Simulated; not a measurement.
# Ge3Gd, r2SCAN: a self-consistent calculation at fixed positions

Program: an electronic-structure code (development build), plane waves with its own PAW datasets. The cell is a known structure type with other elements put in, at an estimated volume. It was generated, and needn't be a real material.

## Input

Lengths are in Å, energies in eV and positions fractional. Keys for the starting density, mixing and convergence are left out.

```yaml
crystal:
  lattice:
    - [4.31013836, 0.0, 0.0]
    - [0.0, 4.31013836, 0.0]
    - [0.0, 0.0, 4.31013836]
  atoms:
    - { symbol: Ge, position: [0.0, 0.5, 0.5] }
    - { symbol: Ge, position: [0.5, 0.0, 0.5] }
    - { symbol: Ge, position: [0.5, 0.5, 0.0] }
    - { symbol: Gd, position: [0.0, 0.0, 0.0] }
kpoints:
  mp_grid: { grid: [4, 4, 4], shift: [0.5, 0.5, 0.5] }
magnetization:
  spin_polarized: false
scf:
  occupations: { method: fermi_dirac, width: 0.0171 }
  lower_state_search: standard
hamiltonian:
  pseudopotentials: { kind: paw }
  xc: r2scan
basis:
  ecutwfc: 500
```

## Result

- Free energy: -22248.6245 eV per cell, -5562.1561 eV per atom (its zero depends on the PAW datasets)
- Energy extrapolated to zero smearing: -22248.6243 eV per cell
- Valence electrons: 60
- k-points at the start of the run: 32 (the crystal's symmetry wasn't imposed)
- Spin: not polarised

Electrons near each atom are the smooth valence density's integral over a sphere (radii in Å: Ge 1.40, Gd 1.40). The spheres may overlap, only waves up to 11 Å⁻¹ are summed, and the values aren't ionic charges.

| Atom | Electrons |
|---|---|
| Ge 1 | 12.84 |
| Ge 2 | 12.84 |
| Ge 3 | 12.85 |
| Gd 4 | 16.00 |

Long-wave Fourier components of the smooth valence density, as the integral over the cell of the density times exp(-iG·r), in electrons:

| h k l | d, Å | Re | Im |
|---|---|---|---|
| 0 0 1 | 4.310 | 2.05 | 0.00 |
| 0 1 0 | 4.310 | 2.04 | 0.00 |
| 1 0 0 | 4.310 | 2.04 | 0.00 |
| 0 1 1 | 3.048 | 0.85 | 0.00 |
| 0 1 -1 | 3.048 | 0.85 | 0.00 |
| 1 0 1 | 3.048 | 0.85 | 0.00 |
| 1 0 -1 | 3.048 | 0.85 | 0.00 |
| 1 1 0 | 3.048 | 0.86 | 0.00 |
| 1 -1 0 | 3.048 | 0.89 | 0.00 |
| 1 1 1 | 2.489 | 34.5 | 0.00 |
| 1 1 -1 | 2.489 | 34.5 | 0.00 |
| 1 -1 1 | 2.489 | 34.5 | 0.00 |
| 1 -1 -1 | 2.489 | 34.5 | 0.00 |
| 0 0 2 | 2.155 | 30.5 | 0.00 |

This state isn't known to be the ground state. Spin polarisation was switched off, and a magnetic state may lie much lower.
